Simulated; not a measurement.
# Si4Cr2Tb4, PBE: a self-consistent calculation at fixed positions

Program: an electronic-structure code (development build), plane waves with its own PAW datasets. The cell is a known structure type with other elements put in, then strained and with its atoms displaced. It was generated, and needn't be a real material.

## Input

Lengths are in Å, energies in eV and positions fractional. Keys for the starting density, mixing and convergence are left out.

```yaml
crystal:
  lattice:
    - [-0.02145, 4.165543, 0.01173]
    - [5.328099, -2.110066, -0.012135]
    - [-0.455364, 2.060322, -8.7902]
  atoms:
    - { symbol: Si, position: [0.342885, 0.270135, 0.561757] }
    - { symbol: Si, position: [0.630615, 0.725257, 0.439698] }
    - { symbol: Cr, position: [0.270262, 0.918652, 0.367891] }
    - { symbol: Cr, position: [0.720042, 0.083569, 0.628893] }
    - { symbol: Tb, position: [0.003369, 0.687982, 0.676413] }
    - { symbol: Tb, position: [0.984605, 0.332741, 0.319776] }
    - { symbol: Tb, position: [0.183321, 0.259394, 0.89302] }
    - { symbol: Tb, position: [0.821948, 0.736978, 0.102911] }
    - { symbol: Si, position: [0.497977, 0.880323, 0.872245] }
    - { symbol: Si, position: [0.508441, 0.124684, 0.130605] }
kpoints:
  mp_grid: { grid: [5, 4, 2], shift: [0.5, 0.5, 0.0] }
magnetization:
  spin_polarized: false
scf:
  occupations: { method: fermi_dirac }
  lower_state_search: "off"
hamiltonian:
  pseudopotentials: { kind: paw }
  xc: pbe
basis:
  ecutwfc: 420
```

## Result

- Free energy: -49058.1451 eV per cell, -4905.8145 eV per atom (its zero depends on the PAW datasets)
- Energy extrapolated to zero smearing: -49056.5760 eV per cell
- Valence electrons: 120
- k-points at the start of the run: 20
- Spin: not polarised

Electrons near each atom are the smooth valence density's integral over a sphere (radii in Å: Si 1.40, Cr 1.40, Tb 1.40). The spheres may overlap, only waves up to 11 Å⁻¹ are summed, and the values aren't ionic charges.

| Atom | Electrons |
|---|---|
| Si 1 | 3.60 |
| Si 2 | 3.59 |
| Cr 3 | 13.56 |
| Cr 4 | 13.57 |
| Tb 5 | 16.98 |
| Tb 6 | 16.98 |
| Tb 7 | 16.93 |
| Tb 8 | 16.92 |
| Si 9 | 3.51 |
| Si 10 | 3.52 |

Long-wave Fourier components of the smooth valence density, as its integral over the cell times exp(-iG·r), in electrons:

| h k l | d, Å | Re | Im |
|---|---|---|---|
| 0 0 1 | 8.796 | -7.26 | -0.02 |
| 0 1 0 | 5.311 | 8.42 | 0.66 |
| 0 1 -1 | 4.649 | -8.59 | -1.98 |
| 0 1 1 | 4.450 | -4.77 | 1.39 |
| 0 0 2 | 4.398 | -9.58 | -0.31 |
| 1 -1 1 | 3.810 | 28.7 | 2.73 |
| 1 0 0 | 3.792 | 29.3 | 0.62 |
| 1 -1 0 | 3.790 | -2.58 | -2.31 |
| 1 0 1 | 3.756 | 1.32 | -0.81 |
| 0 1 -2 | 3.473 | -23.6 | 1.17 |
| 0 1 2 | 3.308 | 32.6 | -0.21 |
| 1 -1 2 | 3.262 | -0.21 | -0.15 |
| 1 0 -1 | 3.261 | -2.34 | 0.26 |
| 1 -1 -1 | 3.224 | 27.3 | -1.94 |

This state isn't known to be the ground state.
